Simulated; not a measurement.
# SiAg3, PBE with spin-orbit coupling: a self-consistent calculation at fixed positions

Program: an electronic-structure code (development build), plane waves with its own PAW datasets. The cell is a known structure type with other elements put in, at an estimated volume, with no exact symmetry. It was generated, and needn't be a real material.

## Input

Lengths are in Å, energies in eV and positions fractional. Keys for the starting density, mixing and convergence are left out.

```yaml
crystal:
  lattice:
    - [2.74963849, -0.02242983, -0.00110619]
    - [-0.03600015, 4.57151956, -0.02384107]
    - [-0.00191833, -0.0257464, 4.80003458]
  atoms:
    - { symbol: Si, position: [0.031671, 0.998799, 0.985332] }
    - { symbol: Ag, position: [0.480409, 0.952636, 0.423915] }
    - { symbol: Ag, position: [0.929713, 0.51161, 0.669951] }
    - { symbol: Ag, position: [0.548996, 0.526723, 0.146596] }
kpoints:
  mp_grid: { grid: [7, 4, 4], shift: [0.0, 0.0, 0.5] }
magnetization:
  noncollinear: true
  spin_orbit: true
scf:
  occupations: { method: fermi_dirac }
hamiltonian:
  pseudopotentials: { kind: paw_fr }
  xc: pbe
basis:
  ecutwfc: 420
```

## Result

- Free energy: -23412.3113 eV per cell, -5853.0778 eV per atom (its zero depends on the PAW datasets)
- Energy extrapolated to zero smearing: -23412.2881 eV per cell
- Valence electrons: 61
- k-points at the start of the run: 56
- Spin: spinor wavefunctions, with every site's spin moment under 0.01 μB

Electrons near each atom are the smooth valence density's integral over a sphere (radii in Å: Si 1.40, Ag 1.40). The spheres may overlap, only waves up to 11 Å⁻¹ are summed, and the values aren't ionic charges.

| Atom | Electrons |
|---|---|
| Si 1 | 3.37 |
| Ag 2 | 18.46 |
| Ag 3 | 18.34 |
| Ag 4 | 18.50 |

Long-wave Fourier components of the smooth valence density, as its integral over the cell times exp(-iG·r), in electrons:

| h k l | d, Å | Re | Im |
|---|---|---|---|
| 0 0 1 | 4.800 | -9.83 | -5.84 |
| 0 1 0 | 4.571 | -13.9 | 8.40 |
| 0 1 -1 | 3.328 | -14.4 | 4.41 |
| 0 1 1 | 3.293 | -8.86 | -9.60 |
| 1 0 0 | 2.749 | -11.5 | 7.00 |
| 0 0 2 | 2.400 | -2.04 | -10.2 |
| 1 0 -1 | 2.387 | 0.96 | -19.9 |
| 1 0 1 | 2.385 | -2.96 | 21.5 |
| 1 -1 0 | 2.373 | -8.48 | -4.76 |
| 1 1 0 | 2.340 | -9.34 | -12.5 |
| 0 2 0 | 2.285 | 27.4 | 0.83 |
| 0 1 -2 | 2.134 | 12.4 | -22.6 |
| 1 -1 1 | 2.131 | 20.9 | -9.95 |
| 1 -1 -1 | 2.123 | 13.5 | 9.81 |

This state isn't known to be the ground state.
